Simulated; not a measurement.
# Pd3Se8P2, a composed functional: a self-consistent calculation at fixed positions

Program: an electronic-structure code (development build), plane waves with its own PAW datasets. The cell is a known structure type with other elements put in, then strained and with its atoms displaced. It was generated, and needn't be a real material.

## Input

Lengths are in Å, energies in eV and positions fractional. Keys for the starting density, mixing and convergence are left out.

```yaml
crystal:
  lattice:
    - [7.236032, -0.054091, 0.033899]
    - [-3.66486, 6.176888, -0.022941]
    - [0.035898, -0.007327, 7.705163]
  atoms:
    - { symbol: Pd, position: [0.512419, 0.006255, 0.995508] }
    - { symbol: Pd, position: [0.005098, 0.51614, 0.000676] }
    - { symbol: Pd, position: [0.500554, 0.491803, 0.001663] }
    - { symbol: Se, position: [0.166641, 0.801552, 0.181605] }
    - { symbol: Se, position: [0.184699, 0.339421, 0.166431] }
    - { symbol: Se, position: [0.654984, 0.849517, 0.187068] }
    - { symbol: Se, position: [0.797745, 0.162527, 0.819374] }
    - { symbol: Se, position: [0.356902, 0.163881, 0.827234] }
    - { symbol: Se, position: [0.811295, 0.640577, 0.811751] }
    - { symbol: P, position: [0.327231, 0.658374, 0.311793] }
    - { symbol: P, position: [0.65091, 0.350917, 0.696] }
    - { symbol: Se, position: [0.339444, 0.66103, 0.567609] }
    - { symbol: Se, position: [0.673041, 0.350847, 0.410957] }
kpoints:
  mp_grid: { grid: [3, 3, 3], shift: [0.0, 0.5, 0.0] }
magnetization:
  spin_polarized: false
scf:
  occupations: { method: fermi_dirac, width: 0.0667 }
  lower_state_search: "off"
hamiltonian:
  pseudopotentials: { kind: paw }
  xc: { exchange: r2scan, correlation: pbesol }
basis:
  ecutwfc: 500
```

## Result

- Free energy: -66378.8011 eV per cell, -5106.0616 eV per atom (its zero depends on the PAW datasets)
- Energy extrapolated to zero smearing: -66378.8010 eV per cell
- Valence electrons: 192
- k-points at the start of the run: 14
- Spin: not polarised

Electrons near each atom are the smooth valence density's integral over a sphere (radii in Å: Pd 1.40, Se 1.40, P 1.39). The spheres may overlap, only waves up to 11 Å⁻¹ are summed, and the values aren't ionic charges.

| Atom | Electrons |
|---|---|
| Pd 1 | 17.63 |
| Pd 2 | 17.46 |
| Pd 3 | 17.47 |
| Se 4 | 15.41 |
| Se 5 | 15.22 |
| Se 6 | 15.18 |
| Se 7 | 15.30 |
| Se 8 | 15.44 |
| Se 9 | 15.50 |
| P 10 | 5.45 |
| P 11 | 5.54 |
| Se 12 | 15.30 |
| Se 13 | 15.03 |

Long-wave Fourier components of the smooth valence density, as its integral over the cell times exp(-iG·r), in electrons:

| h k l | d, Å | Re | Im |
|---|---|---|---|
| 0 0 1 | 7.705 | 58.9 | -1.24 |
| 1 -1 0 | 6.278 | -26.0 | -2.32 |
| 1 0 0 | 6.195 | -29.0 | 3.21 |
| 0 1 0 | 6.149 | -25.4 | 0.54 |
| 1 -1 1 | 4.888 | 18.1 | -1.89 |
| 1 -1 -1 | 4.845 | -19.9 | -1.98 |
| 1 0 1 | 4.845 | -18.6 | -3.54 |
| 1 0 -1 | 4.812 | 19.2 | 2.90 |
| 0 1 -1 | 4.811 | -13.4 | -5.10 |
| 0 1 1 | 4.802 | 21.1 | -2.29 |
| 0 0 2 | 3.853 | 4.24 | 1.95 |
| 2 -1 0 | 3.618 | -6.81 | -4.17 |
| 1 -2 0 | 3.590 | -8.40 | 11.5 |
| 1 1 0 | 3.544 | -8.35 | 7.74 |

This state isn't known to be the ground state.
